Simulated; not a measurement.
# Cr2K2S4, r2SCAN +U: a self-consistent calculation at fixed positions

Program: an electronic-structure code (development build), plane waves with its own PAW datasets. The cell is a known structure type with other elements put in, at an estimated volume. It was generated, and needn't be a real material.

## Input

Lengths are in Å, energies in eV and positions fractional. Keys for the starting density, mixing and convergence are left out.

```yaml
crystal:
  lattice:
    - [7.43577516, -1.97850073, 3.27233672]
    - [0.98326495, -3.69538485, 0.0]
    - [-7.43577516, -1.97850073, 3.27233672]
  atoms:
    - { symbol: Cr, position: [0.0, 0.0, 0.0] }
    - { symbol: Cr, position: [0.5, 0.0, 0.5] }
    - { symbol: K, position: [0.0, 0.0, 0.5] }
    - { symbol: K, position: [0.5, 0.0, 0.0] }
    - { symbol: S, position: [0.028, 0.472, 0.236] }
    - { symbol: S, position: [0.528, 0.472, 0.736] }
    - { symbol: S, position: [0.472, 0.528, 0.264] }
    - { symbol: S, position: [0.972, 0.528, 0.764] }
kpoints:
  mp_grid: { grid: [3, 6, 3], shift: [0.0, 0.0, 0.0] }
magnetization:
  spin_polarized: true
scf:
  occupations: { method: methfessel_paxton, width: 0.1969 }
hamiltonian:
  pseudopotentials: { kind: paw }
  xc: r2scan
  hubbard:
    projectors: all-electron-ortho-atomic
    sites: [{ species: Cr, l: d, u_eff: 5.46 }]
basis:
  ecutwfc: 500
```

## Result

- Free energy: -13477.4726 eV per cell, -1684.6841 eV per atom (its zero depends on the PAW datasets)
- Energy extrapolated to zero smearing: -13477.4728 eV per cell
- Valence electrons: 70
- k-points at the start of the run: 28 (the crystal's symmetry wasn't imposed)
- Spin: collinear
- Total spin moment of the cell: about 6.0 μB

Electrons near each atom are the smooth valence density's integral over a sphere (radii in Å: Cr 1.40, K 1.40, S 1.32). The spheres may overlap, only waves up to 11 Å⁻¹ are summed, and the values aren't ionic charges. The spin moments are the program's own, from other spheres that don't overlap.

| Atom | Electrons | Spin moment, μB |
|---|---|---|
| Cr 1 | 12.75 | 3.62 |
| Cr 2 | 12.75 | 3.62 |
| K 3 | 7.90 | -0.02 |
| K 4 | 7.90 | -0.02 |
| S 5 | 5.28 | -0.40 |
| S 6 | 5.28 | -0.40 |
| S 7 | 5.28 | -0.40 |
| S 8 | 5.28 | -0.40 |

Long-wave Fourier components of the smooth valence density, as its integral over the cell times exp(-iG·r), in electrons:

| h k l | d, Å | Re | Im |
|---|---|---|---|
| 1 0 -1 | 7.101 | 15.3 | 0.00 |
| 2 0 -2 | 3.550 | 20.1 | 0.00 |
| 1 1 -1 | 3.272 | 7.59 | 0.00 |
| 1 0 1 | 3.272 | 7.59 | 0.00 |
| 1 1 1 | 3.272 | 7.59 | 0.00 |
| 0 1 0 | 3.162 | 18.3 | 0.00 |
| 0 0 2 | 3.162 | 18.3 | 0.00 |
| 2 1 0 | 3.162 | 18.3 | 0.00 |
| 2 1 -2 | 2.812 | 36.1 | 0.00 |
| 2 0 0 | 2.812 | 36.1 | 0.00 |
| 0 1 2 | 2.812 | 36.1 | 0.00 |
| 1 -1 -1 | 2.615 | 4.80 | 0.00 |
| 1 0 -3 | 2.615 | 4.80 | 0.00 |
| 3 1 -1 | 2.615 | 4.80 | 0.00 |

This state isn't known to be the ground state.
